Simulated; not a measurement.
# CuN, HSE06: a self-consistent calculation at fixed positions

Program: an electronic-structure code (development build), plane waves with its own PAW datasets. The cell is a known structure type with other elements put in, at an estimated volume. It was generated, and needn't be a real material.

## Input

Lengths are in Å, energies in eV and positions fractional. Keys for the starting density, mixing and convergence are left out.

```yaml
crystal:
  lattice:
    - [0.0, 2.10170811, 2.10170811]
    - [2.10170811, 0.0, 2.10170811]
    - [2.10170811, 2.10170811, 0.0]
  atoms:
    - { symbol: Cu, position: [0.5, 0.5, 0.5], spin: 1.0 }
    - { symbol: "N", position: [0.0, 0.0, 0.0] }
kpoints:
  mp_grid: { grid: [7, 7, 7], shift: [0, 0, 0] }
magnetization:
  spin_polarized: true
scf:
  occupations: { method: fermi_dirac }
hamiltonian:
  pseudopotentials: { kind: paw }
  xc: hse06
basis:
  ecutwfc: 420
```

## Result

- Free energy: -7005.1973 eV per cell, -3502.5987 eV per atom (its zero depends on the PAW datasets)
- Energy extrapolated to zero smearing: -7005.1810 eV per cell
- Valence electrons: 24
- k-points at the start of the run: 20
- Spin: collinear
- Total spin moment of the cell: about 0.1 μB

Electrons near each atom are the smooth valence density's integral over a sphere (radii in Å: Cu 1.40, N 1.02). The spheres may overlap, only waves up to 11 Å⁻¹ are summed, and the values aren't ionic charges. The spin moments are the program's own, from other spheres that don't overlap.

| Atom | Electrons | Spin moment, μB |
|---|---|---|
| Cu 1 | 18.96 | 0.03 |
| N 2 | 4.71 | 0.05 |

Long-wave Fourier components of the smooth valence density, as its integral over the cell times exp(-iG·r), in electrons:

| h k l | d, Å | Re | Im |
|---|---|---|---|
| 0 0 1 | 2.427 | -10.3 | 0.00 |
| 0 1 0 | 2.427 | -10.3 | 0.00 |
| 1 0 0 | 2.427 | -10.3 | 0.00 |
| 1 1 1 | 2.427 | -10.3 | 0.00 |
| 0 1 1 | 2.102 | 14.0 | 0.00 |
| 1 0 1 | 2.102 | 14.0 | 0.00 |
| 1 1 0 | 2.102 | 14.0 | 0.00 |
| 0 1 -1 | 1.486 | 9.49 | 0.00 |
| 1 0 -1 | 1.486 | 9.49 | 0.00 |
| 1 1 2 | 1.486 | 9.49 | 0.00 |
| 1 2 1 | 1.486 | 9.49 | 0.00 |
| 1 -1 0 | 1.486 | 9.49 | 0.00 |
| 2 1 1 | 1.486 | 9.49 | 0.00 |
| 1 1 -1 | 1.267 | -6.31 | 0.00 |

This state isn't known to be the ground state.
